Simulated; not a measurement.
# PrO3Ba, r2SCAN +U with spin-orbit coupling: a self-consistent calculation at fixed positions

Program: an electronic-structure code (development build), plane waves with its own PAW datasets. The cell is a known structure type with other elements put in, at an estimated volume. It was generated, and needn't be a real material.

## Input

Lengths are in Å, energies in eV and positions fractional. Keys for the starting density, mixing and convergence are left out.

```yaml
crystal:
  lattice:
    - [4.42198829, 0.0, 0.0]
    - [0.0, 4.42198829, 0.0]
    - [0.0, 0.0, 4.42198829]
  atoms:
    - { symbol: Pr, position: [0.0, 0.0, 0.0] }
    - { symbol: O, position: [0.5, 0.0, 0.0] }
    - { symbol: O, position: [0.0, 0.5, 0.0] }
    - { symbol: O, position: [0.0, 0.0, 0.5] }
    - { symbol: Ba, position: [0.5, 0.5, 0.5] }
kpoints:
  mp_grid: { grid: [4, 4, 4], shift: [0.0, 0.0, 0.0] }
magnetization:
  noncollinear: true
  spin_orbit: true
scf:
  occupations: { method: fermi_dirac }
hamiltonian:
  pseudopotentials: { kind: paw_fr }
  xc: r2scan
  hubbard:
    projectors: all-electron-ortho-atomic
    sites: [{ species: Pr, l: f, u_eff: 4.42 }]
basis:
  ecutwfc: 500
```

## Result

- Free energy: -14594.9876 eV per cell, -2918.9975 eV per atom (its zero depends on the PAW datasets)
- Energy extrapolated to zero smearing: -14594.9558 eV per cell
- Valence electrons: 41
- k-points at the start of the run: 36 (the crystal's symmetry wasn't imposed)
- Spin: spinor wavefunctions, with every site's spin moment under 0.01 μB

Electrons near each atom are the smooth valence density's integral over a sphere (radii in Å: Pr 1.40, O 0.95, Ba 1.40). The spheres may overlap, only waves up to 11 Å⁻¹ are summed, and the values aren't ionic charges.

| Atom | Electrons |
|---|---|
| Pr 1 | 10.67 |
| O 2 | 5.70 |
| O 3 | 5.69 |
| O 4 | 5.69 |
| Ba 5 | 7.28 |

Eigenvalues of the Hubbard occupation matrices (spin and orbital together):

- Pr 1 4f: 0.01 0.01 0.03 0.03 0.03 0.03 0.04 0.04 0.09 0.09 0.10 0.10 0.68 0.68

Long-wave Fourier components of the smooth valence density, as the integral over the cell of the density times exp(-iG·r), in electrons:

| h k l | d, Å | Re | Im |
|---|---|---|---|
| 0 0 1 | 4.422 | 8.07 | 0.00 |
| 0 1 0 | 4.422 | 8.07 | 0.00 |
| 1 0 0 | 4.422 | 8.03 | 0.00 |
| 0 1 1 | 3.127 | 4.81 | 0.00 |
| 0 1 -1 | 3.127 | 4.81 | 0.00 |
| 1 0 1 | 3.127 | 4.77 | 0.00 |
| 1 0 -1 | 3.127 | 4.77 | 0.00 |
| 1 1 0 | 3.127 | 4.77 | 0.00 |
| 1 -1 0 | 3.127 | 4.77 | 0.00 |
| 1 1 1 | 2.553 | -10.3 | 0.00 |
| 1 1 -1 | 2.553 | -10.3 | 0.00 |
| 1 -1 1 | 2.553 | -10.3 | 0.00 |
| 1 -1 -1 | 2.553 | -10.3 | 0.00 |
| 0 0 2 | 2.211 | 15.0 | 0.00 |

A later search on this cell and these settings reached a state 322 meV per atom lower, so the state above isn't the ground state. An open f shell has many self-consistent states, and a run often ends in a higher one.
